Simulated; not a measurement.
# Cr2, a composed functional: a self-consistent calculation at fixed positions

Program: an electronic-structure code (development build), plane waves with its own PAW datasets. The cell is a known structure type with other elements put in, at an estimated volume. It was generated, and needn't be a real material.

## Input

Lengths are in Å, energies in eV and positions fractional. Keys for the starting density, mixing and convergence are left out.

```yaml
crystal:
  lattice:
    - [2.619322, 0.0, 0.0]
    - [-1.309661, 2.268402, 0.0]
    - [0.0, 0.0, 4.147765]
  atoms:
    - { symbol: Cr, position: [0.3333, 0.6667, 0.25] }
    - { symbol: Cr, position: [0.6666, 0.3333, 0.75] }
kpoints:
  mp_grid: { grid: [8, 8, 4], shift: [0.0, 0.0, 0.0] }
magnetization:
  spin_polarized: false
scf:
  occupations: { method: tetrahedron }
hamiltonian:
  pseudopotentials: { kind: paw }
  xc: { exchange: rpw86, correlation: lda }
basis:
  ecutwfc: 420
```

## Result

- Free energy: -6851.1543 eV per cell, -3425.5771 eV per atom (its zero depends on the PAW datasets)
- Valence electrons: 28
- k-points at the start of the run: 63
- Spin: not polarised

Electrons near each atom are the smooth valence density's integral over a sphere (radii in Å: Cr 1.40). The spheres may overlap, only waves up to 11 Å⁻¹ are summed, and the values aren't ionic charges.

| Atom | Electrons |
|---|---|
| Cr 1 | 13.80 |
| Cr 2 | 13.80 |

Long-wave Fourier components of the smooth valence density, as its integral over the cell times exp(-iG·r), in electrons:

| h k l | d, Å | Re | Im |
|---|---|---|---|
| 0 1 0 | 2.268 | -7.54 | 0.00 |
| 1 0 0 | 2.268 | -7.55 | 0.00 |
| 1 -1 0 | 2.268 | -7.55 | 0.00 |
| 0 0 2 | 2.074 | -13.7 | 0.00 |
| 0 1 1 | 1.990 | 11.4 | 0.00 |
| 0 1 -1 | 1.990 | -11.4 | 0.00 |
| 1 0 1 | 1.990 | -11.3 | 0.00 |
| 1 0 -1 | 1.990 | 11.3 | 0.00 |
| 1 -1 1 | 1.990 | 11.3 | 0.00 |
| 1 -1 -1 | 1.990 | -11.3 | 0.00 |
| 0 1 2 | 1.531 | 4.66 | 0.00 |
| 0 1 -2 | 1.531 | 4.66 | 0.00 |
| 1 0 2 | 1.531 | 4.66 | 0.00 |
| 1 0 -2 | 1.531 | 4.66 | 0.00 |

This state isn't known to be the ground state.
